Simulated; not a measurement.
# La2Co2O2P2, PBEsol: a self-consistent calculation at fixed positions

Program: an electronic-structure code (development build), plane waves with its own PAW datasets. The cell is a known structure type with other elements put in, at an estimated volume. It was generated, and needn't be a real material.

## Input

Lengths are in Å, energies in eV and positions fractional. Keys for the starting density, mixing and convergence are left out.

```yaml
crystal:
  lattice:
    - [4.00185, 0.0, 0.0]
    - [0.0, 4.00185, 0.0]
    - [0.0, 0.0, 8.011416]
  atoms:
    - { symbol: La, position: [0.25, 0.25, 0.1531] }
    - { symbol: La, position: [0.75, 0.75, 0.8469] }
    - { symbol: Co, position: [0.75, 0.25, 0.5] }
    - { symbol: Co, position: [0.25, 0.75, 0.5] }
    - { symbol: O, position: [0.75, 0.25, 0.0] }
    - { symbol: O, position: [0.25, 0.75, 0.0] }
    - { symbol: P, position: [0.25, 0.25, 0.626] }
    - { symbol: P, position: [0.75, 0.75, 0.374] }
kpoints:
  mp_grid: { grid: [5, 5, 3], shift: [0.0, 0.0, 0.0] }
magnetization:
  spin_polarized: false
scf:
  occupations: { method: gaussian, width: 0.0186 }
  lower_state_search: "off"
hamiltonian:
  pseudopotentials: { kind: paw }
  xc: pbesol
basis:
  ecutwfc: 420
```

## Result

- Free energy: -25121.2439 eV per cell, -3140.1555 eV per atom (its zero depends on the PAW datasets)
- Energy extrapolated to zero smearing: -25121.2421 eV per cell
- Valence electrons: 78
- k-points at the start of the run: 12
- Spin: not polarised

Electrons near each atom are the smooth valence density's integral over a sphere (radii in Å: La 1.40, Co 1.39, O 0.95, P 1.39). The spheres may overlap, only waves up to 11 Å⁻¹ are summed, and the values aren't ionic charges.

| Atom | Electrons |
|---|---|
| La 1 | 8.32 |
| La 2 | 8.32 |
| Co 3 | 17.11 |
| Co 4 | 17.11 |
| O 5 | 5.71 |
| O 6 | 5.71 |
| P 7 | 4.91 |
| P 8 | 4.91 |

Long-wave Fourier components of the smooth valence density, as its integral over the cell times exp(-iG·r), in electrons:

| h k l | d, Å | Re | Im |
|---|---|---|---|
| 0 0 1 | 8.011 | -16.2 | 0.00 |
| 0 0 2 | 4.006 | 34.6 | 0.00 |
| 0 1 1 | 3.580 | -5.14 | 0.00 |
| 0 1 -1 | 3.580 | 5.14 | 0.00 |
| 1 0 1 | 3.580 | -5.14 | 0.00 |
| 1 0 -1 | 3.580 | 5.14 | 0.00 |
| 0 1 2 | 2.831 | -9.92 | 0.00 |
| 0 1 -2 | 2.831 | 9.92 | 0.00 |
| 1 0 2 | 2.831 | -9.92 | 0.00 |
| 1 0 -2 | 2.831 | 9.92 | 0.00 |
| 1 1 0 | 2.830 | 22.8 | 0.00 |
| 1 -1 0 | 2.830 | -22.8 | 0.00 |
| 0 0 3 | 2.671 | -19.6 | 0.00 |
| 1 1 1 | 2.668 | -17.2 | 0.00 |

This state isn't known to be the ground state.
